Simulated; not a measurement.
# Cl10Pa2, a composed functional: a self-consistent calculation at fixed positions

Program: an electronic-structure code (development build), plane waves with its own PAW datasets. The cell is strained, with displaced atoms. It was generated, and needn't be a real material.

## Input

Lengths are in Å, energies in eV and positions fractional. Keys for the starting density, mixing and convergence are left out.

```yaml
crystal:
  lattice:
    - [3.748461, 5.512097, 0.056632]
    - [4.212418, -5.837889, 0.054633]
    - [2.10499, -0.092169, -8.21145]
  atoms:
    - { symbol: Cl, position: [0.333119, 0.700156, 0.740325] }
    - { symbol: Cl, position: [0.719976, 0.293609, 0.257385] }
    - { symbol: Cl, position: [0.351302, 0.280303, 0.630312] }
    - { symbol: Cl, position: [0.736367, 0.597219, 0.825256] }
    - { symbol: Cl, position: [0.635293, 0.757281, 0.347678] }
    - { symbol: Cl, position: [0.23724, 0.378116, 0.166066] }
    - { symbol: Cl, position: [0.131066, 0.869939, 0.465794] }
    - { symbol: Cl, position: [0.144921, 0.923904, 0.043095] }
    - { symbol: Cl, position: [0.849651, 0.104862, 0.539879] }
    - { symbol: Cl, position: [0.867168, 0.13508, 0.961242] }
    - { symbol: Pa, position: [0.06721, 0.908079, 0.774253] }
    - { symbol: Pa, position: [0.946278, 0.067123, 0.240666] }
kpoints:
  mp_grid: { grid: [3, 3, 3], shift: [0.0, 0.5, 0.5] }
magnetization:
  spin_polarized: false
scf:
  occupations: { method: fermi_dirac, width: 0.0251 }
  lower_state_search: "off"
hamiltonian:
  pseudopotentials: { kind: paw }
  xc:
    exchange: { pbe: { weight: 1.0, kappa: 1.026, mu: 0.227 } }
    correlation: pbe
basis:
  ecutwfc: 420
```

## Result

- Free energy: -38189.8136 eV per cell, -3182.4845 eV per atom (its zero depends on the PAW datasets)
- Energy extrapolated to zero smearing: -38189.8136 eV per cell
- Valence electrons: 96
- k-points at the start of the run: 14
- Spin: not polarised

Electrons near each atom are the smooth valence density's integral over a sphere (radii in Å: Cl 1.28, Pa 1.40). The spheres may overlap, only waves up to 11 Å⁻¹ are summed, and the values aren't ionic charges.

| Atom | Electrons |
|---|---|
| Cl 1 | 6.16 |
| Cl 2 | 6.23 |
| Cl 3 | 6.15 |
| Cl 4 | 6.22 |
| Cl 5 | 6.27 |
| Cl 6 | 6.32 |
| Cl 7 | 6.25 |
| Cl 8 | 6.44 |
| Cl 9 | 6.25 |
| Cl 10 | 6.30 |
| Pa 11 | 9.67 |
| Pa 12 | 9.95 |

Long-wave Fourier components of the smooth valence density, as its integral over the cell times exp(-iG·r), in electrons:

| h k l | d, Å | Re | Im |
|---|---|---|---|
| 0 0 1 | 8.240 | -0.60 | -0.46 |
| 0 1 0 | 6.627 | 22.1 | -0.55 |
| 1 0 0 | 6.157 | 21.5 | -0.10 |
| 0 1 1 | 5.764 | -15.6 | -4.68 |
| 1 -1 0 | 5.661 | 19.0 | 2.09 |
| 1 0 1 | 5.440 | 16.4 | -2.95 |
| 0 1 -1 | 4.719 | 10.9 | 0.88 |
| 1 -1 -1 | 4.670 | -12.6 | -0.72 |
| 1 -1 1 | 4.661 | 12.8 | -1.18 |
| 1 0 -1 | 4.544 | -3.10 | 1.73 |
| 0 0 2 | 4.120 | -13.7 | 0.02 |
| 0 1 2 | 3.867 | -6.99 | -1.77 |
| 1 1 0 | 3.861 | 27.4 | -2.01 |
| 1 1 1 | 3.860 | 1.54 | -2.55 |

This state isn't known to be the ground state.
